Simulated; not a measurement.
# AuNa, r2SCAN: a self-consistent calculation at fixed positions

Program: an electronic-structure code (development build), plane waves with its own PAW datasets. The system is an isolated atom, molecule or cluster in a periodic box.

## Input

Lengths are in Å, energies in eV and positions fractional. Keys for the starting density, mixing and convergence are left out.

```yaml
crystal:
  lattice:
    - [14.423868, 0.0, 0.0]
    - [0.0, 9.797366, 0.0]
    - [0.0, 0.0, 11.066092]
  atoms:
    - { symbol: Au, position: [0.173724, 0.760132, 0.027206] }
    - { symbol: Na, position: [0.418406, 0.80658, 0.225783] }
kpoints:
  mp_grid: { grid: [1, 1, 1], shift: [0.0, 0.0, 0.0] }
magnetization:
  spin_polarized: false
scf:
  occupations: { method: fermi_dirac }
  lower_state_search: "off"
hamiltonian:
  pseudopotentials: { kind: paw }
  xc: r2scan
basis:
  ecutwfc: 500
```

## Result

- Free energy: -14648.7829 eV per cell, -7324.3915 eV per atom (its zero depends on the PAW datasets)
- Energy extrapolated to zero smearing: -14648.7763 eV per cell
- Valence electrons: 28
- k-points at the start of the run: 1
- Spin: not polarised

Electrons near each atom are the smooth valence density's integral over a sphere (radii in Å: Au 1.40, Na 1.40). The spheres may overlap, only waves up to 11 Å⁻¹ are summed, and the values aren't ionic charges.

| Atom | Electrons |
|---|---|
| Au 1 | 17.68 |
| Na 2 | 8.04 |

Long-wave Fourier components of the smooth valence density, as its integral over the cell times exp(-iG·r), in electrons:

| h k l | d, Å | Re | Im |
|---|---|---|---|
| 1 0 0 | 14.424 | 1.58 | -21.1 |
| 0 0 1 | 11.066 | 19.8 | -11.3 |
| 0 1 0 | 9.797 | 4.01 | 26.1 |
| 1 0 1 | 8.780 | 0.35 | -11.2 |
| 1 0 -1 | 8.780 | 13.9 | -22.1 |
| 1 1 0 | 8.104 | 17.9 | -0.70 |
| 1 -1 0 | 8.104 | -21.7 | -4.13 |
| 0 1 1 | 7.335 | 12.0 | 15.7 |
| 0 1 -1 | 7.335 | -8.88 | 21.5 |
| 2 0 0 | 7.212 | -6.28 | -7.57 |
| 1 1 1 | 6.538 | 9.41 | 1.58 |
| 1 1 -1 | 6.538 | 22.3 | 9.62 |
| 1 -1 1 | 6.538 | -12.1 | 0.54 |
| 1 -1 -1 | 6.538 | -19.0 | -16.5 |

This state isn't known to be the ground state.
